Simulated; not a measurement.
# NW, PBE: a self-consistent calculation at fixed positions

Program: an electronic-structure code (development build), plane waves with its own PAW datasets. The cell matches entry 1538664 of the Crystallography Open Database, at 0.983 times its volume per atom.

## Input

Lengths are in Å, energies in eV and positions fractional. Keys for the starting density, mixing and convergence are left out.

```yaml
crystal:
  lattice:
    - [0.0, 2.053369, 2.053369]
    - [2.053369, 0.0, 2.053369]
    - [2.053369, 2.053369, 0.0]
  atoms:
    - { symbol: "N", position: [0.5, 0.5, 0.5] }
    - { symbol: W, position: [0.0, 0.0, 0.0] }
kpoints:
  mp_grid: { grid: [7, 7, 7], shift: [0.0, 0.0, 0.0] }
magnetization:
  spin_polarized: false
scf:
  occupations: { method: fermi_dirac }
  lower_state_search: "off"
hamiltonian:
  pseudopotentials: { kind: paw }
  xc: pbe
basis:
  ecutwfc: 420
```

## Result

- Free energy: -10767.3944 eV per cell, -5383.6972 eV per atom (its zero depends on the PAW datasets)
- Energy extrapolated to zero smearing: -10767.3801 eV per cell
- Valence electrons: 19
- k-points at the start of the run: 20
- Spin: not polarised

Electrons near each atom are the smooth valence density's integral over a sphere (radii in Å: N 1.02, W 1.40). The spheres may overlap, only waves up to 11 Å⁻¹ are summed, and the values aren't ionic charges.

| Atom | Electrons |
|---|---|
| N 1 | 5.49 |
| W 2 | 13.65 |

Long-wave Fourier components of the smooth valence density, as its integral over the cell times exp(-iG·r), in electrons:

| h k l | d, Å | Re | Im |
|---|---|---|---|
| 0 0 1 | 2.371 | 2.68 | 0.00 |
| 0 1 0 | 2.371 | 2.68 | 0.00 |
| 1 0 0 | 2.371 | 2.68 | 0.00 |
| 1 1 1 | 2.371 | 2.68 | 0.00 |
| 0 1 1 | 2.053 | 6.35 | 0.00 |
| 1 0 1 | 2.053 | 6.35 | 0.00 |
| 1 1 0 | 2.053 | 6.35 | 0.00 |
| 1 2 1 | 1.452 | 2.60 | 0.00 |
| 2 1 1 | 1.452 | 2.60 | 0.00 |
| 0 1 -1 | 1.452 | 2.60 | 0.00 |
| 1 0 -1 | 1.452 | 2.60 | 0.00 |
| 1 1 2 | 1.452 | 2.60 | 0.00 |
| 1 -1 0 | 1.452 | 2.60 | 0.00 |
| 0 1 2 | 1.238 | 0.18 | 0.00 |

This state isn't known to be the ground state.
